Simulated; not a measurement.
# F11CaZr2Ag, r2SCAN: a self-consistent calculation at fixed positions

Program: an electronic-structure code (development build), plane waves with its own PAW datasets. The cell is a known structure type with other elements put in, then strained and with its atoms displaced. It was generated, and needn't be a real material.

## Input

Lengths are in Å, energies in eV and positions fractional. Keys for the starting density, mixing and convergence are left out.

```yaml
crystal:
  lattice:
    - [7.958298, 0.205506, -0.283367]
    - [-0.520679, 5.589739, -0.02076]
    - [-2.420136, -1.962212, 5.496799]
  atoms:
    - { symbol: F, position: [0.355137, 0.721516, 0.611758] }
    - { symbol: F, position: [0.645532, 0.25178, 0.388726] }
    - { symbol: F, position: [0.008155, 0.322992, 0.33725] }
    - { symbol: F, position: [0.991373, 0.66286, 0.651288] }
    - { symbol: Ca, position: [0.997684, 0.004074, 0.007155] }
    - { symbol: F, position: [0.501346, 0.499714, 0.991678] }
    - { symbol: F, position: [0.319039, 0.214567, 0.511567] }
    - { symbol: F, position: [0.679457, 0.769997, 0.467828] }
    - { symbol: Zr, position: [0.238595, 0.519184, 0.74739] }
    - { symbol: Zr, position: [0.766166, 0.498518, 0.265429] }
    - { symbol: F, position: [0.109561, 0.258846, 0.837383] }
    - { symbol: F, position: [0.887999, 0.748041, 0.153208] }
    - { symbol: F, position: [0.709998, 0.199488, 0.946178] }
    - { symbol: F, position: [0.292569, 0.800569, 0.065431] }
    - { symbol: Ag, position: [0.494069, 0.999573, 0.500752] }
kpoints:
  mp_grid: { grid: [3, 4, 4], shift: [0.5, 0.5, 0.0] }
magnetization:
  spin_polarized: false
scf:
  occupations: { method: gaussian, width: 0.0986 }
  lower_state_search: "off"
hamiltonian:
  pseudopotentials: { kind: paw }
  xc: r2scan
basis:
  ecutwfc: 500
```

## Result

- Free energy: -26744.0221 eV per cell, -1782.9348 eV per atom (its zero depends on the PAW datasets)
- Energy extrapolated to zero smearing: -26744.0221 eV per cell
- Valence electrons: 130
- k-points at the start of the run: 24
- Spin: not polarised

Electrons near each atom are the smooth valence density's integral over a sphere (radii in Å: F 0.96, Ca 1.40, Zr 1.40, Ag 1.40). The spheres may overlap, only waves up to 11 Å⁻¹ are summed, and the values aren't ionic charges.

| Atom | Electrons |
|---|---|
| F 1 | 6.74 |
| F 2 | 6.71 |
| F 3 | 6.78 |
| F 4 | 6.80 |
| Ca 5 | 8.32 |
| F 6 | 6.80 |
| F 7 | 6.79 |
| F 8 | 6.78 |
| Zr 9 | 10.16 |
| Zr 10 | 10.04 |
| F 11 | 6.75 |
| F 12 | 6.75 |
| F 13 | 6.74 |
| F 14 | 6.75 |
| Ag 15 | 18.33 |

Long-wave Fourier components of the smooth valence density, as its integral over the cell times exp(-iG·r), in electrons:

| h k l | d, Å | Re | Im |
|---|---|---|---|
| 1 0 0 | 7.061 | -7.77 | -0.37 |
| 1 0 -1 | 5.743 | -3.56 | 1.23 |
| 0 0 1 | 5.394 | -14.2 | -1.24 |
| 0 1 0 | 5.273 | -1.55 | 0.42 |
| 1 -1 0 | 4.730 | -14.1 | 0.52 |
| 0 1 -1 | 4.631 | -6.63 | 1.86 |
| 1 1 -1 | 4.308 | 56.6 | -0.07 |
| 2 0 -1 | 3.881 | -11.3 | -1.57 |
| 1 1 0 | 3.854 | -7.96 | -0.72 |
| 1 0 1 | 3.568 | 43.4 | 0.15 |
| 1 -1 -1 | 3.565 | 35.9 | 2.15 |
| 1 -1 1 | 3.547 | 2.30 | 0.54 |
| 2 0 0 | 3.531 | 5.89 | 1.68 |
| 2 -1 0 | 3.269 | 36.3 | 1.66 |

This state isn't known to be the ground state.
